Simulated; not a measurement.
# Ti2O4, HSE06: a self-consistent calculation at fixed positions

Program: an electronic-structure code (development build), plane waves with its own PAW datasets. The cell is strained, with displaced atoms. It was generated, and needn't be a real material.

## Input

Lengths are in Å, energies in eV and positions fractional. Keys for the starting density, mixing and convergence are left out.

```yaml
crystal:
  lattice:
    - [-1.86861246, 1.90608427, 4.67672092]
    - [1.95768574, -1.89231879, 4.70665399]
    - [1.85883859, 1.88254493, -4.67124947]
  atoms:
    - { symbol: Ti, position: [0.0066063, 0.98071917, 0.99533983] }
    - { symbol: Ti, position: [0.74701956, 0.24606361, 0.49603482] }
    - { symbol: O, position: [0.17686271, 0.17819194, 0.00850857] }
    - { symbol: O, position: [0.91102381, 0.44248842, 0.49438821] }
    - { symbol: O, position: [0.58558053, 0.08263266, 0.51716098] }
    - { symbol: O, position: [0.82217541, 0.81937506, 0.99707739] }
kpoints:
  mp_grid: { grid: [3, 3, 4], shift: [0, 0, 0] }
magnetization:
  spin_polarized: false
scf:
  occupations: { method: fermi_dirac }
hamiltonian:
  pseudopotentials: { kind: paw }
  xc: hse06
basis:
  ecutwfc: 420
```

## Result

The hybrid ran on the mesh above. Its free energy and density were then corrected to a 5×5×7 mesh, by adding the change that a PBE run showed between the two meshes.

- Free energy: -7270.3858 eV per cell, -1211.7310 eV per atom (its zero depends on the PAW datasets)
- Valence electrons: 48
- k-points at the start of the run: 19
- Spin: not polarised

Electrons near each atom are the smooth valence density's integral over a sphere (radii in Å: Ti 1.40, O 0.95). The spheres may overlap, only waves up to 11 Å⁻¹ are summed, and the values aren't ionic charges.

| Atom | Electrons |
|---|---|
| Ti 1 | 13.30 |
| Ti 2 | 13.15 |
| O 3 | 5.98 |
| O 4 | 5.96 |
| O 5 | 6.01 |
| O 6 | 6.01 |

Long-wave Fourier components of the smooth valence density, as its integral over the cell times exp(-iG·r), in electrons:

| h k l | d, Å | Re | Im |
|---|---|---|---|
| 1 1 -1 | 4.691 | 0.16 | -0.11 |
| 0 1 0 | 3.558 | 12.1 | -11.2 |
| 1 0 0 | 3.517 | 12.1 | 12.8 |
| 1 0 -1 | 3.512 | 12.7 | -12.9 |
| 0 1 -1 | 3.509 | 12.7 | 12.3 |
| 1 -1 0 | 2.696 | 0.00 | -1.83 |
| 0 0 1 | 2.682 | 0.02 | 0.17 |
| 1 2 -1 | 2.441 | -2.93 | -0.92 |
| 2 1 -1 | 2.415 | -1.36 | 1.66 |
| 1 2 -2 | 2.408 | -1.15 | 1.96 |
| 2 1 -2 | 2.397 | -1.71 | -2.21 |
| 0 2 -1 | 2.349 | 1.76 | 1.85 |
| 2 2 -2 | 2.345 | 7.05 | 0.78 |
| 1 1 0 | 2.344 | 2.74 | 0.96 |

This state isn't known to be the ground state.
